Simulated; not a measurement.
# Pb6Yb2, PBE +U: a self-consistent calculation at fixed positions

Program: an electronic-structure code (development build), plane waves with its own PAW datasets. The cell matches entry 1523796 of the Crystallography Open Database, at 1.031 times its volume per atom.

## Input

Lengths are in Å, energies in eV and positions fractional. Keys for the starting density, mixing and convergence are left out.

```yaml
crystal:
  lattice:
    - [9.81872081, 0.0, 0.0]
    - [0.0, 4.90936041, 0.0]
    - [0.0, 0.0, 4.90936041]
  atoms:
    - { symbol: Pb, position: [0.0, 0.5, 0.5] }
    - { symbol: Pb, position: [0.5, 0.5, 0.5] }
    - { symbol: Pb, position: [0.25, 0.0, 0.5] }
    - { symbol: Pb, position: [0.75, 0.0, 0.5] }
    - { symbol: Pb, position: [0.25, 0.5, 0.0] }
    - { symbol: Pb, position: [0.75, 0.5, 0.0] }
    - { symbol: Yb, position: [0.0, 0.0, 0.0] }
    - { symbol: Yb, position: [0.5, 0.0, 0.0] }
kpoints:
  mp_grid: { grid: [2, 4, 4], shift: [0.0, 0.5, 0.5] }
magnetization:
  spin_polarized: true
scf:
  occupations: { method: fermi_dirac }
hamiltonian:
  pseudopotentials: { kind: paw }
  xc: pbe
  hubbard:
    projectors: all-electron-ortho-atomic
    sites: [{ species: Yb, l: f, u_eff: 6.28 }]
basis:
  ecutwfc: 420
```

## Result

- Free energy: -99030.3838 eV per cell, -12378.7980 eV per atom (its zero depends on the PAW datasets)
- Energy extrapolated to zero smearing: -99030.3373 eV per cell
- Valence electrons: 132
- k-points at the start of the run: 6
- Spin: collinear, with every site's spin moment under 0.01 μB

Electrons near each atom are the smooth valence density's integral over a sphere (radii in Å: Pb 1.40, Yb 1.40). The spheres may overlap, only waves up to 11 Å⁻¹ are summed, and the values aren't ionic charges.

| Atom | Electrons |
|---|---|
| Pb 1 | 12.02 |
| Pb 2 | 12.02 |
| Pb 3 | 12.02 |
| Pb 4 | 12.02 |
| Pb 5 | 12.02 |
| Pb 6 | 12.02 |
| Yb 7 | 22.07 |
| Yb 8 | 22.07 |

Long-wave Fourier components of the smooth valence density, as its integral over the cell times exp(-iG·r), in electrons:

| h k l | d, Å | Re | Im |
|---|---|---|---|
| 0 0 1 | 4.909 | 19.1 | 0.00 |
| 0 1 0 | 4.909 | 19.1 | 0.00 |
| 2 0 0 | 4.909 | 19.1 | 0.00 |
| 0 1 1 | 3.471 | 18.4 | 0.00 |
| 0 1 -1 | 3.471 | 18.4 | 0.00 |
| 2 0 1 | 3.471 | 18.4 | 0.00 |
| 2 0 -1 | 3.471 | 18.4 | 0.00 |
| 2 1 0 | 3.471 | 18.4 | 0.00 |
| 2 -1 0 | 3.471 | 18.4 | 0.00 |
| 2 1 1 | 2.834 | 74.0 | 0.00 |
| 2 1 -1 | 2.834 | 74.0 | 0.00 |
| 2 -1 1 | 2.834 | 74.0 | 0.00 |
| 2 -1 -1 | 2.834 | 74.0 | 0.00 |
| 0 0 2 | 2.455 | 64.0 | 0.00 |

This state isn't known to be the ground state.
